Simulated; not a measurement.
# Rb2B2H8, r2SCAN: a self-consistent calculation at fixed positions

Program: an electronic-structure code (development build), plane waves with its own PAW datasets. The cell is a slab in vacuum. It was generated, and needn't be a real material.

## Input

Lengths are in Å, energies in eV and positions fractional. Keys for the starting density, mixing and convergence are left out.

```yaml
crystal:
  lattice:
    - [5.332032, 0.0, 0.0]
    - [-0.001694, -3.90722, 0.0]
    - [0.0, 0.0, 15.913275]
  atoms:
    - { symbol: Rb, position: [0.255899, 0.003271, 0.080499] }
    - { symbol: Rb, position: [0.758943, 0.002444, 0.237466] }
    - { symbol: B, position: [0.755745, 0.502656, 0.081197] }
    - { symbol: B, position: [0.266582, 0.499771, 0.238748] }
    - { symbol: H, position: [0.634355, 0.672003, 0.040772] }
    - { symbol: H, position: [0.13847, 0.672912, 0.198514] }
    - { symbol: H, position: [0.871882, 0.673221, 0.117221] }
    - { symbol: H, position: [0.379687, 0.678739, 0.276227] }
    - { symbol: H, position: [0.634116, 0.330532, 0.116875] }
    - { symbol: H, position: [0.147393, 0.324487, 0.273601] }
    - { symbol: H, position: [0.870314, 0.326, 0.040744] }
    - { symbol: H, position: [0.381165, 0.328064, 0.198894] }
kpoints:
  mp_grid: { grid: [4, 5, 1], shift: [0.0, 0.0, 0.0] }
magnetization:
  spin_polarized: false
scf:
  occupations: { method: fermi_dirac }
  lower_state_search: "off"
hamiltonian:
  pseudopotentials: { kind: paw }
  xc: r2scan
basis:
  ecutwfc: 500
```

## Result

- Free energy: -6998.8078 eV per cell, -583.2340 eV per atom (its zero depends on the PAW datasets)
- Energy extrapolated to zero smearing: -6998.8078 eV per cell
- Valence electrons: 32
- k-points at the start of the run: 11
- Spin: not polarised

Electrons near each atom are the smooth valence density's integral over a sphere (radii in Å: Rb 1.40, B 1.15, H 0.66). The spheres may overlap, only waves up to 11 Å⁻¹ are summed, and the values aren't ionic charges.

| Atom | Electrons |
|---|---|
| Rb 1 | 7.52 |
| Rb 2 | 7.52 |
| B 3 | 4.16 |
| B 4 | 4.12 |
| H 5 | 0.86 |
| H 6 | 0.86 |
| H 7 | 0.92 |
| H 8 | 0.88 |
| H 9 | 0.91 |
| H 10 | 0.89 |
| H 11 | 0.86 |
| H 12 | 0.90 |

Long-wave Fourier components of the smooth valence density, as its integral over the cell times exp(-iG·r), in electrons:

| h k l | d, Å | Re | Im |
|---|---|---|---|
| 0 0 1 | 15.913 | 14.8 | -22.9 |
| 0 0 2 | 7.957 | -6.39 | -14.1 |
| 1 0 0 | 5.332 | -0.20 | 0.02 |
| 0 0 3 | 5.304 | -2.08 | -0.31 |
| 1 0 1 | 5.056 | 0.58 | -0.86 |
| 1 0 -1 | 5.056 | -0.73 | -1.12 |
| 1 0 2 | 4.429 | -0.94 | -2.04 |
| 1 0 -2 | 4.429 | 0.95 | -2.15 |
| 0 0 4 | 3.978 | 5.03 | -5.77 |
| 0 1 0 | 3.907 | 3.66 | -0.15 |
| 0 1 1 | 3.795 | 1.61 | -2.81 |
| 0 1 -1 | 3.795 | 1.84 | 2.65 |
| 1 0 3 | 3.760 | -3.06 | -0.39 |
| 1 0 -3 | 3.760 | 2.96 | -0.52 |

This state isn't known to be the ground state.
